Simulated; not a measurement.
# Ir2Ca2Sb2, PBE with spin-orbit coupling: a self-consistent calculation at fixed positions

Program: an electronic-structure code (development build), plane waves with its own PAW datasets. The cell is a known structure type with other elements put in, at an estimated volume. It was generated, and needn't be a real material.

## Input

Lengths are in Å, energies in eV and positions fractional. Keys for the starting density, mixing and convergence are left out.

```yaml
crystal:
  lattice:
    - [2.259454, 3.913486, 0.0]
    - [-2.259454, 3.913486, 0.0]
    - [0.0, 0.0, 7.641722]
  atoms:
    - { symbol: Ir, position: [0.3333, 0.3334, 0.25], spin: 1, spin_axis: [0.0, 0.0, 1.0] }
    - { symbol: Ir, position: [0.6666, 0.6667, 0.75], spin: 1, spin_axis: [0.0, 0.0, 1.0] }
    - { symbol: Ca, position: [0.0, 0.0, 0.0] }
    - { symbol: Ca, position: [0.0, 0.0, 0.5] }
    - { symbol: Sb, position: [0.3333, 0.3334, 0.75] }
    - { symbol: Sb, position: [0.6666, 0.6667, 0.25] }
kpoints:
  mp_grid: { grid: [5, 5, 3], shift: [0.0, 0.0, 0.0] }
magnetization:
  noncollinear: true
  spin_orbit: true
scf:
  occupations: { method: methfessel_paxton, width: 0.2877 }
hamiltonian:
  pseudopotentials: { kind: paw_fr }
  xc: pbe
basis:
  ecutwfc: 420
```

## Result

- Free energy: -40544.9035 eV per cell, -6757.4839 eV per atom (its zero depends on the PAW datasets)
- Energy extrapolated to zero smearing: -40544.9007 eV per cell
- Valence electrons: 84
- k-points at the start of the run: 30
- Spin: spinor wavefunctions, with every site's spin moment under 0.01 μB

Electrons near each atom are the smooth valence density's integral over a sphere (radii in Å: Ir 1.40, Ca 1.40, Sb 1.40). The spheres may overlap, only waves up to 11 Å⁻¹ are summed, and the values aren't ionic charges.

| Atom | Electrons |
|---|---|
| Ir 1 | 16.00 |
| Ir 2 | 16.00 |
| Ca 3 | 8.51 |
| Ca 4 | 8.51 |
| Sb 5 | 13.31 |
| Sb 6 | 13.31 |

Long-wave Fourier components of the smooth valence density, as its integral over the cell times exp(-iG·r), in electrons:

| h k l | d, Å | Re | Im |
|---|---|---|---|
| 0 1 0 | 3.913 | -9.42 | 0.01 |
| 1 0 0 | 3.913 | -9.42 | -0.01 |
| 1 1 0 | 3.913 | -9.41 | 0.00 |
| 0 0 2 | 3.821 | -32.0 | 0.00 |
| 0 1 1 | 3.483 | -2.56 | 0.00 |
| 0 1 -1 | 3.483 | 2.56 | 0.00 |
| 1 0 1 | 3.483 | -2.56 | 0.00 |
| 1 0 -1 | 3.483 | 2.56 | 0.00 |
| 1 1 1 | 3.483 | 2.56 | 0.00 |
| 1 1 -1 | 3.483 | -2.56 | 0.00 |
| 0 1 2 | 2.734 | 27.5 | -0.01 |
| 0 1 -2 | 2.734 | 27.5 | -0.01 |
| 1 0 2 | 2.734 | 27.5 | 0.01 |
| 1 0 -2 | 2.734 | 27.5 | 0.01 |

This state isn't known to be the ground state.
